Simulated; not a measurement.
# Ti2S6Cs2, BLYP: a self-consistent calculation at fixed positions

Program: an electronic-structure code (development build), plane waves with its own PAW datasets. The cell is a slab in vacuum. It was generated, and needn't be a real material.

## Input

Lengths are in Å, energies in eV and positions fractional. Keys for the starting density, mixing and convergence are left out.

```yaml
crystal:
  lattice:
    - [6.872031, 0.0, 0.0]
    - [0.032859, 5.917493, 0.0]
    - [0.0, 0.0, 17.584213]
  atoms:
    - { symbol: Ti, position: [0.629889, 0.012688, 0.248377] }
    - { symbol: Ti, position: [0.637648, 0.489458, 0.248412] }
    - { symbol: S, position: [0.882999, 0.246992, 0.309151] }
    - { symbol: S, position: [0.874789, 0.748615, 0.19636] }
    - { symbol: S, position: [0.638014, 0.246014, 0.139113] }
    - { symbol: S, position: [0.365091, 0.748689, 0.196919] }
    - { symbol: S, position: [0.379616, 0.240793, 0.306635] }
    - { symbol: S, position: [0.112591, 0.744049, 0.024793] }
    - { symbol: Cs, position: [0.622496, 0.741619, 0.025488] }
    - { symbol: Cs, position: [0.113874, 0.255863, 0.140154] }
kpoints:
  mp_grid: { grid: [3, 3, 1], shift: [0.5, 0.5, 0.0] }
magnetization:
  spin_polarized: false
scf:
  occupations: { method: fermi_dirac }
  lower_state_search: "off"
hamiltonian:
  pseudopotentials: { kind: paw }
  xc: blyp
basis:
  ecutwfc: 420
```

## Result

- Free energy: -21839.0101 eV per cell, -2183.9010 eV per atom (its zero depends on the PAW datasets)
- Energy extrapolated to zero smearing: -21838.8051 eV per cell
- Valence electrons: 78
- k-points at the start of the run: 5
- Spin: not polarised

Electrons near each atom are the smooth valence density's integral over a sphere (radii in Å: Ti 1.40, S 1.32, Cs 1.40). The spheres may overlap, only waves up to 11 Å⁻¹ are summed, and the values aren't ionic charges.

| Atom | Electrons |
|---|---|
| Ti 1 | 10.94 |
| Ti 2 | 10.89 |
| S 3 | 5.20 |
| S 4 | 5.25 |
| S 5 | 5.35 |
| S 6 | 5.15 |
| S 7 | 5.20 |
| S 8 | 4.98 |
| Cs 9 | 6.68 |
| Cs 10 | 6.71 |

Long-wave Fourier components of the smooth valence density, as its integral over the cell times exp(-iG·r), in electrons:

| h k l | d, Å | Re | Im |
|---|---|---|---|
| 0 0 1 | 17.584 | 23.5 | -59.1 |
| 0 0 2 | 8.792 | -28.8 | -17.2 |
| 1 0 0 | 6.872 | -12.7 | 16.0 |
| 1 0 1 | 6.401 | 15.1 | 13.3 |
| 1 0 -1 | 6.401 | -14.8 | -11.3 |
| 0 1 0 | 5.918 | -0.35 | -1.54 |
| 0 0 3 | 5.861 | -0.13 | 19.2 |
| 0 1 1 | 5.608 | -8.99 | 10.5 |
| 0 1 -1 | 5.608 | 7.52 | 10.6 |
| 1 0 2 | 5.414 | 12.4 | -14.1 |
| 1 0 -2 | 5.414 | 11.8 | -12.4 |
| 0 1 2 | 4.909 | 4.04 | 13.3 |
| 0 1 -2 | 4.909 | -5.28 | 12.2 |
| 1 1 0 | 4.497 | -0.54 | -1.01 |

This state isn't known to be the ground state.
